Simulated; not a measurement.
# Li8Mn4Si4O16, r2SCAN: a self-consistent calculation at fixed positions

Program: an electronic-structure code (development build), plane waves with its own PAW datasets. The cell is a slab in vacuum. It was generated, and needn't be a real material.

## Input

Lengths are in Å, energies in eV and positions fractional. Keys for the starting density, mixing and convergence are left out.

```yaml
crystal:
  lattice:
    - [4.984891, 0.0, 0.0]
    - [-0.070219, -6.529337, 0.0]
    - [0.0, 0.0, 17.985169]
  atoms:
    - { symbol: Li, position: [0.835585, 0.724464, 0.191429] }
    - { symbol: Li, position: [0.847115, 0.707727, 0.482501] }
    - { symbol: Li, position: [0.19149, 0.74695, 0.047213] }
    - { symbol: Li, position: [0.199097, 0.719355, 0.339129] }
    - { symbol: Li, position: [0.849292, 0.259688, 0.191452] }
    - { symbol: Li, position: [0.842912, 0.223798, 0.483064] }
    - { symbol: Li, position: [0.189201, 0.251505, 0.045265] }
    - { symbol: Li, position: [0.190329, 0.224561, 0.337685] }
    - { symbol: Mn, position: [0.318719, 0.482794, 0.198536] }
    - { symbol: Mn, position: [0.349585, 0.468894, 0.482654] }
    - { symbol: Mn, position: [0.681986, 0.983695, 0.05548] }
    - { symbol: Mn, position: [0.678542, 0.001424, 0.344348] }
    - { symbol: Si, position: [0.320954, 0.991544, 0.195034] }
    - { symbol: Si, position: [0.355062, 0.972825, 0.493005] }
    - { symbol: Si, position: [0.654547, 0.493488, 0.046078] }
    - { symbol: Si, position: [0.692017, 0.464667, 0.343115] }
    - { symbol: O, position: [0.694394, 0.468226, 0.241925] }
    - { symbol: O, position: [0.695318, 0.451341, 0.533002] }
    - { symbol: O, position: [0.32114, 0.006129, 0.09821] }
    - { symbol: O, position: [0.317724, 0.980719, 0.383045] }
    - { symbol: O, position: [0.392208, 0.473106, 0.076512] }
    - { symbol: O, position: [0.412512, 0.481712, 0.371451] }
    - { symbol: O, position: [0.606015, 0.977769, 0.217025] }
    - { symbol: O, position: [0.623784, 0.96259, 0.511126] }
    - { symbol: O, position: [0.162414, 0.739432, 0.218162] }
    - { symbol: O, position: [0.20607, 0.747346, 0.50935] }
    - { symbol: O, position: [0.836901, 0.703261, 0.082249] }
    - { symbol: O, position: [0.822812, 0.700505, 0.368318] }
    - { symbol: O, position: [0.195029, 0.191639, 0.224927] }
    - { symbol: O, position: [0.196583, 0.187302, 0.521976] }
    - { symbol: O, position: [0.830516, 0.311208, 0.073238] }
    - { symbol: O, position: [0.827582, 0.28431, 0.369566] }
kpoints:
  mp_grid: { grid: [4, 3, 1], shift: [0.0, 0.5, 0.0] }
magnetization:
  spin_polarized: false
scf:
  occupations: { method: fermi_dirac }
  lower_state_search: "off"
hamiltonian:
  pseudopotentials: { kind: paw }
  xc: r2scan
basis:
  ecutwfc: 500
```

## Result

- Free energy: -28918.8684 eV per cell, -903.7146 eV per atom (its zero depends on the PAW datasets)
- Energy extrapolated to zero smearing: -28918.5890 eV per cell
- Valence electrons: 196
- k-points at the start of the run: 7
- Spin: not polarised

Electrons near each atom are the smooth valence density's integral over a sphere (radii in Å: Li 1.40, Mn 1.40, Si 1.40, O 0.95). The spheres may overlap, only waves up to 11 Å⁻¹ are summed, and the values aren't ionic charges.

| Atom | Electrons |
|---|---|
| Li 1 | 4.11 |
| Li 2 | 3.48 |
| Li 3 | 3.17 |
| Li 4 | 3.45 |
| Li 5 | 3.69 |
| Li 6 | 3.59 |
| Li 7 | 3.59 |
| Li 8 | 3.58 |
| Mn 9 | 14.55 |
| Mn 10 | 14.42 |
| Mn 11 | 14.25 |
| Mn 12 | 14.33 |
| Si 13 | 7.23 |
| Si 14 | 7.24 |
| Si 15 | 7.10 |
| Si 16 | 7.98 |
| O 17 | 5.76 |
| O 18 | 5.50 |
| O 19 | 5.80 |
| O 20 | 5.70 |
| O 21 | 6.01 |
| O 22 | 5.99 |
| O 23 | 5.94 |
| O 24 | 6.02 |
| O 25 | 5.78 |
| O 26 | 5.79 |
| O 27 | 5.77 |
| O 28 | 5.78 |
| O 29 | 5.93 |
| O 30 | 5.73 |
| O 31 | 5.87 |
| O 32 | 6.03 |

Long-wave Fourier components of the smooth valence density, as its integral over the cell times exp(-iG·r), in electrons:

| h k l | d, Å | Re | Im |
|---|---|---|---|
| 0 0 1 | 17.985 | -22.7 | -103 |
| 0 0 2 | 8.993 | 25.5 | -12.2 |
| 0 1 0 | 6.529 | -3.48 | -3.97 |
| 0 1 1 | 6.137 | 6.35 | 3.44 |
| 0 1 -1 | 6.137 | 8.96 | 1.80 |
| 0 0 3 | 5.995 | -19.6 | -26.1 |
| 0 1 2 | 5.284 | 1.53 | 4.58 |
| 0 1 -2 | 5.284 | 1.22 | -5.10 |
| 1 0 0 | 4.985 | -26.9 | 1.24 |
| 1 0 1 | 4.803 | 6.97 | 22.3 |
| 1 0 -1 | 4.803 | 5.02 | -3.23 |
| 0 0 4 | 4.496 | 17.3 | -23.0 |
| 0 1 3 | 4.416 | 24.1 | -9.34 |
| 0 1 -3 | 4.416 | 19.4 | 9.92 |

This state isn't known to be the ground state.
